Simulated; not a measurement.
# F6Rb2Yb, a composed functional: a self-consistent calculation at fixed positions

Program: an electronic-structure code (development build), plane waves with its own PAW datasets. The cell is a known structure type with other elements put in, then strained and with its atoms displaced. It was generated, and needn't be a real material.

## Input

Lengths are in Å, energies in eV and positions fractional. Keys for the starting density, mixing and convergence are left out.

```yaml
crystal:
  lattice:
    - [3.628495, 5.992913, -0.122149]
    - [-3.170713, 5.728613, -0.068321]
    - [-0.030096, -0.061486, 3.616108]
  atoms:
    - { symbol: F, position: [0.229682, 0.778803, 0.419866] }
    - { symbol: F, position: [0.743502, 0.016543, 0.525218] }
    - { symbol: F, position: [0.977531, 0.234761, 0.444499] }
    - { symbol: Rb, position: [0.299039, 0.3237, 0.482278] }
    - { symbol: Rb, position: [0.655883, 0.682986, 0.550614] }
    - { symbol: F, position: [0.640178, 0.30938, 0.005798] }
    - { symbol: F, position: [0.348525, 0.998921, 0.017475] }
    - { symbol: F, position: [0.017006, 0.661049, 0.924573] }
    - { symbol: Yb, position: [0.020958, 0.980876, 0.03474] }
kpoints:
  mp_grid: { grid: [3, 3, 5], shift: [0.0, 0.5, 0.0] }
magnetization:
  spin_polarized: false
scf:
  occupations: { method: fermi_dirac, width: 0.0146 }
  lower_state_search: "off"
hamiltonian:
  pseudopotentials: { kind: paw }
  xc: { exchange: { b88: 0.39, slater: 0.61 }, correlation: pbesol }
basis:
  ecutwfc: 420
```

## Result

- Free energy: -24801.0974 eV per cell, -2755.6775 eV per atom (its zero depends on the PAW datasets)
- Energy extrapolated to zero smearing: -24801.0772 eV per cell
- Valence electrons: 84
- k-points at the start of the run: 23
- Spin: not polarised

Electrons near each atom are the smooth valence density's integral over a sphere (radii in Å: F 0.96, Rb 1.40, Yb 1.40). The spheres may overlap, only waves up to 11 Å⁻¹ are summed, and the values aren't ionic charges.

| Atom | Electrons |
|---|---|
| F 1 | 6.72 |
| F 2 | 6.56 |
| F 3 | 6.68 |
| Rb 4 | 7.51 |
| Rb 5 | 7.49 |
| F 6 | 6.53 |
| F 7 | 6.64 |
| F 8 | 6.65 |
| Yb 9 | 22.13 |

Long-wave Fourier components of the smooth valence density, as its integral over the cell times exp(-iG·r), in electrons:

| h k l | d, Å | Re | Im |
|---|---|---|---|
| 1 0 0 | 6.075 | 20.5 | -3.72 |
| 1 1 0 | 5.845 | 20.3 | 1.12 |
| 0 1 0 | 5.679 | 23.8 | 1.32 |
| 0 0 1 | 3.614 | 7.88 | -4.99 |
| 2 1 0 | 3.498 | 14.7 | 3.10 |
| 1 -1 0 | 3.392 | 9.85 | -7.41 |
| 1 2 0 | 3.271 | 16.1 | -3.27 |
| 1 0 -1 | 3.147 | 17.9 | -0.14 |
| 1 1 -1 | 3.120 | 19.2 | 9.93 |
| 1 0 1 | 3.067 | 6.71 | -6.97 |
| 0 1 -1 | 3.054 | 16.3 | 7.65 |
| 0 1 1 | 3.044 | 10.9 | -3.43 |
| 2 0 0 | 3.037 | 7.79 | -7.37 |
| 1 1 1 | 3.031 | 10.5 | -6.07 |

This state isn't known to be the ground state.
